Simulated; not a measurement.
# Nd4Ge6Li4, PBE: a self-consistent calculation at fixed positions

Program: an electronic-structure code (development build), plane waves with its own PAW datasets. The cell is disordered. It was generated, and needn't be a real material.

## Input

Lengths are in Å, energies in eV and positions fractional. Keys for the starting density, mixing and convergence are left out.

```yaml
crystal:
  lattice:
    - [5.68805, 0.361768, -1.606856]
    - [-0.633154, 8.388067, 0.273004]
    - [0.82864, 0.308701, 6.308026]
  atoms:
    - { symbol: Nd, position: [0.95856, 0.122198, 0.973941] }
    - { symbol: Nd, position: [0.249079, 0.788638, 0.214417] }
    - { symbol: Nd, position: [0.533363, 0.333466, 0.151681] }
    - { symbol: Nd, position: [0.737424, 0.87743, 0.577091] }
    - { symbol: Ge, position: [0.467207, 0.02875, 0.938285] }
    - { symbol: Ge, position: [0.187892, 0.396985, 0.768204] }
    - { symbol: Ge, position: [0.271171, 0.005428, 0.57054] }
    - { symbol: Ge, position: [0.587942, 0.216902, 0.622037] }
    - { symbol: Ge, position: [0.923308, 0.584904, 0.433001] }
    - { symbol: Ge, position: [0.803879, 0.541955, 0.789893] }
    - { symbol: Li, position: [0.734673, 0.811559, 0.115217] }
    - { symbol: Li, position: [0.05198, 0.45127, 0.129919] }
    - { symbol: Li, position: [0.450226, 0.521428, 0.520955] }
    - { symbol: Li, position: [0.962315, 0.262985, 0.460608] }
kpoints:
  mp_grid: { grid: [3, 2, 3], shift: [0.5, 0.0, 0.0] }
magnetization:
  spin_polarized: false
scf:
  occupations: { method: fermi_dirac }
  lower_state_search: "off"
hamiltonian:
  pseudopotentials: { kind: paw }
  xc: pbe
basis:
  ecutwfc: 420
```

## Result

- Free energy: -55908.3355 eV per cell, -3993.4525 eV per atom (its zero depends on the PAW datasets)
- Energy extrapolated to zero smearing: -55907.0932 eV per cell
- Valence electrons: 152
- k-points at the start of the run: 10
- Spin: not polarised

Electrons near each atom are the smooth valence density's integral over a sphere (radii in Å: Nd 1.40, Ge 1.40, Li 1.40). The spheres may overlap, only waves up to 11 Å⁻¹ are summed, and the values aren't ionic charges.

| Atom | Electrons |
|---|---|
| Nd 1 | 11.61 |
| Nd 2 | 11.59 |
| Nd 3 | 11.56 |
| Nd 4 | 11.57 |
| Ge 5 | 13.10 |
| Ge 6 | 12.91 |
| Ge 7 | 12.96 |
| Ge 8 | 12.99 |
| Ge 9 | 12.97 |
| Ge 10 | 12.93 |
| Li 11 | 2.82 |
| Li 12 | 3.03 |
| Li 13 | 2.89 |
| Li 14 | 2.89 |

Long-wave Fourier components of the smooth valence density, as its integral over the cell times exp(-iG·r), in electrons:

| h k l | d, Å | Re | Im |
|---|---|---|---|
| 0 1 0 | 8.395 | 4.41 | -12.9 |
| 0 0 1 | 6.291 | -6.89 | 21.6 |
| 1 0 0 | 5.862 | -3.22 | 4.31 |
| 0 1 1 | 5.209 | 20.4 | -10.2 |
| 0 1 -1 | 4.877 | -12.6 | -13.8 |
| 1 -1 0 | 4.830 | -18.0 | -25.3 |
| 1 1 0 | 4.783 | -23.0 | 1.68 |
| 1 0 -1 | 4.623 | 3.40 | -3.90 |
| 0 2 0 | 4.197 | 18.1 | 0.72 |
| 1 -1 -1 | 4.154 | 4.20 | 9.20 |
| 1 0 1 | 4.018 | -11.0 | -6.47 |
| 1 1 -1 | 3.953 | 6.90 | 21.2 |
| 1 1 1 | 3.677 | 10.3 | -27.1 |
| 0 2 1 | 3.608 | 5.75 | 22.6 |

This state isn't known to be the ground state.
